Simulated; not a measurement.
# Hf8Zn16, a composed functional: a self-consistent calculation at fixed positions

Program: an electronic-structure code (development build), plane waves with its own PAW datasets. The cell is strained, with displaced atoms. It was generated, and needn't be a real material.

## Input

Lengths are in Å, energies in eV and positions fractional. Keys for the starting density, mixing and convergence are left out.

```yaml
crystal:
  lattice:
    - [-7.271697, 0.023481, 0.049093]
    - [-0.049093, -0.021727, 7.366405]
    - [3.587821, 7.381931, 3.636928]
  atoms:
    - { symbol: Hf, position: [0.976024, 0.006929, 0.966738] }
    - { symbol: Hf, position: [0.492356, 0.52526, 0.002738] }
    - { symbol: Hf, position: [0.730137, 0.755748, 0.499493] }
    - { symbol: Hf, position: [0.224958, 0.218027, 0.488926] }
    - { symbol: Hf, position: [0.869623, 0.111326, 0.247527] }
    - { symbol: Hf, position: [0.384558, 0.615596, 0.251626] }
    - { symbol: Hf, position: [0.570963, 0.910272, 0.729012] }
    - { symbol: Hf, position: [0.130855, 0.413865, 0.763593] }
    - { symbol: Zn, position: [0.723492, 0.331972, 0.632811] }
    - { symbol: Zn, position: [0.16213, 0.814185, 0.601471] }
    - { symbol: Zn, position: [0.882899, 0.584766, 0.101826] }
    - { symbol: Zn, position: [0.432367, 0.087892, 0.121709] }
    - { symbol: Zn, position: [0.825625, 0.455133, 0.862452] }
    - { symbol: Zn, position: [0.318353, 0.949699, 0.886246] }
    - { symbol: Zn, position: [0.556689, 0.177995, 0.378158] }
    - { symbol: Zn, position: [0.076355, 0.644078, 0.382833] }
    - { symbol: Zn, position: [0.801504, 0.472701, 0.372476] }
    - { symbol: Zn, position: [0.293689, 0.935827, 0.382263] }
    - { symbol: Zn, position: [0.531549, 0.203353, 0.858295] }
    - { symbol: Zn, position: [0.080334, 0.682183, 0.889763] }
    - { symbol: Zn, position: [0.946769, 0.030262, 0.649207] }
    - { symbol: Zn, position: [0.468082, 0.539679, 0.658068] }
    - { symbol: Zn, position: [0.680881, 0.804204, 0.136246] }
    - { symbol: Zn, position: [0.211949, 0.284848, 0.141599] }
kpoints:
  mp_grid: { grid: [3, 3, 3], shift: [0.5, 0.5, 0.0] }
magnetization:
  spin_polarized: false
scf:
  occupations: { method: fermi_dirac }
  lower_state_search: "off"
hamiltonian:
  pseudopotentials: { kind: paw }
  xc:
    exchange: { pbe: { weight: 1.0, kappa: 0.542, mu: 0.2474 } }
    correlation: { pbe: { weight: 1.0, beta: 0.0881 } }
basis:
  ecutwfc: 420
```

## Result

- Free energy: -179012.7603 eV per cell, -7458.8650 eV per atom (its zero depends on the PAW datasets)
- Energy extrapolated to zero smearing: -179012.4028 eV per cell
- Valence electrons: 400
- k-points at the start of the run: 14
- Spin: not polarised

Electrons near each atom are the smooth valence density's integral over a sphere (radii in Å: Hf 1.40, Zn 1.40). The spheres may overlap, only waves up to 11 Å⁻¹ are summed, and the values aren't ionic charges.

| Atom | Electrons |
|---|---|
| Hf 1 | 23.88 |
| Hf 2 | 24.02 |
| Hf 3 | 23.92 |
| Hf 4 | 24.00 |
| Hf 5 | 23.87 |
| Hf 6 | 23.91 |
| Hf 7 | 23.99 |
| Hf 8 | 23.96 |
| Zn 9 | 11.60 |
| Zn 10 | 11.68 |
| Zn 11 | 11.54 |
| Zn 12 | 11.64 |
| Zn 13 | 11.58 |
| Zn 14 | 11.63 |
| Zn 15 | 11.53 |
| Zn 16 | 11.50 |
| Zn 17 | 11.64 |
| Zn 18 | 11.60 |
| Zn 19 | 11.55 |
| Zn 20 | 11.63 |
| Zn 21 | 11.54 |
| Zn 22 | 11.55 |
| Zn 23 | 11.67 |
| Zn 24 | 11.63 |

Long-wave Fourier components of the smooth valence density, as its integral over the cell times exp(-iG·r), in electrons:

| h k l | d, Å | Re | Im |
|---|---|---|---|
| 0 0 1 | 7.404 | -0.31 | 5.17 |
| 0 1 0 | 6.611 | 1.98 | 5.79 |
| 0 1 1 | 6.579 | -8.33 | -0.64 |
| 1 0 0 | 6.543 | -7.35 | -2.75 |
| 1 0 -1 | 6.510 | -6.07 | -5.93 |
| 1 1 0 | 5.210 | -5.00 | -6.55 |
| 1 -1 -1 | 5.140 | 1.16 | 23.1 |
| 1 1 1 | 4.262 | 27.1 | -11.6 |
| 1 1 -1 | 4.260 | 32.3 | 29.2 |
| 1 -1 0 | 4.240 | 28.8 | 22.5 |
| 1 -1 -2 | 4.205 | 34.2 | -27.9 |
| 0 1 -1 | 4.112 | -8.27 | -2.85 |
| 1 0 1 | 4.096 | 1.22 | 3.77 |
| 0 1 2 | 4.089 | 12.3 | 9.45 |

This state isn't known to be the ground state.
